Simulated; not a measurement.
# Rb4Br4Be, revPBE: a self-consistent calculation at fixed positions

Program: an electronic-structure code (development build), plane waves with its own PAW datasets. The cell is a crystal's, with a point defect. It was generated, and needn't be a real material.

## Input

Lengths are in Å, energies in eV and positions fractional. Keys for the starting density, mixing and convergence are left out.

```yaml
crystal:
  lattice:
    - [-3.512843, 3.529304, 6.919914]
    - [3.538293, -3.199747, 6.76786]
    - [3.464697, 3.303654, 0.088752]
  atoms:
    - { symbol: Rb, position: [0.02247, 0.992846, 0.045889] }
    - { symbol: Rb, position: [5.7e-05, 0.489575, 0.494507] }
    - { symbol: Rb, position: [0.508121, 0.994945, 0.462238] }
    - { symbol: Rb, position: [0.481016, 0.5262, 0.996053] }
    - { symbol: Br, position: [0.245607, 0.264604, 0.044549] }
    - { symbol: Br, position: [0.254571, 0.737924, 0.529786] }
    - { symbol: Br, position: [0.752604, 0.244355, 0.507598] }
    - { symbol: Br, position: [0.752832, 0.743338, 0.964865] }
    - { symbol: Be, position: [0.605468, 0.148764, 0.063081] }
kpoints:
  mp_grid: { grid: [3, 3, 4], shift: [0.5, 0.0, 0.5] }
magnetization:
  spin_polarized: false
scf:
  occupations: { method: fermi_dirac }
  lower_state_search: "off"
hamiltonian:
  pseudopotentials: { kind: paw }
  xc: revpbe
total_charge: 1
basis:
  ecutwfc: 420
```

## Result

- Free energy: -24345.9050 eV per cell, -2705.1006 eV per atom (its zero depends on the PAW datasets)
- Energy extrapolated to zero smearing: -24345.8567 eV per cell
- Valence electrons: 65
- k-points at the start of the run: 18
- Spin: not polarised

Electrons near each atom are the smooth valence density's integral over a sphere (radii in Å: Rb 1.40, Br 1.40, Be 1.31). The spheres may overlap, only waves up to 11 Å⁻¹ are summed, and the values aren't ionic charges.

| Atom | Electrons |
|---|---|
| Rb 1 | 7.46 |
| Rb 2 | 7.46 |
| Rb 3 | 7.49 |
| Rb 4 | 7.48 |
| Br 5 | 6.07 |
| Br 6 | 6.13 |
| Br 7 | 6.02 |
| Br 8 | 6.06 |
| Be 9 | 1.15 |

Long-wave Fourier components of the smooth valence density, as its integral over the cell times exp(-iG·r), in electrons:

| h k l | d, Å | Re | Im |
|---|---|---|---|
| 1 0 0 | 8.054 | -1.04 | -0.76 |
| 0 1 0 | 7.810 | -0.09 | 0.32 |
| 1 1 0 | 6.838 | 0.04 | 0.74 |
| 1 -1 0 | 4.866 | -1.30 | 2.38 |
| 0 0 1 | 4.779 | 0.66 | -2.83 |
| 0 1 1 | 4.191 | -3.00 | -2.26 |
| 2 1 0 | 4.181 | -0.48 | -3.34 |
| 1 0 -1 | 4.142 | 0.71 | -0.73 |
| 1 0 1 | 4.079 | -2.34 | -1.52 |
| 1 2 0 | 4.077 | 1.48 | 2.05 |
| 2 0 0 | 4.027 | 4.67 | -1.31 |
| 1 1 1 | 3.989 | 5.07 | 1.43 |
| 0 1 -1 | 3.971 | 3.04 | 3.80 |
| 0 2 0 | 3.905 | 4.52 | -1.51 |

This state isn't known to be the ground state.
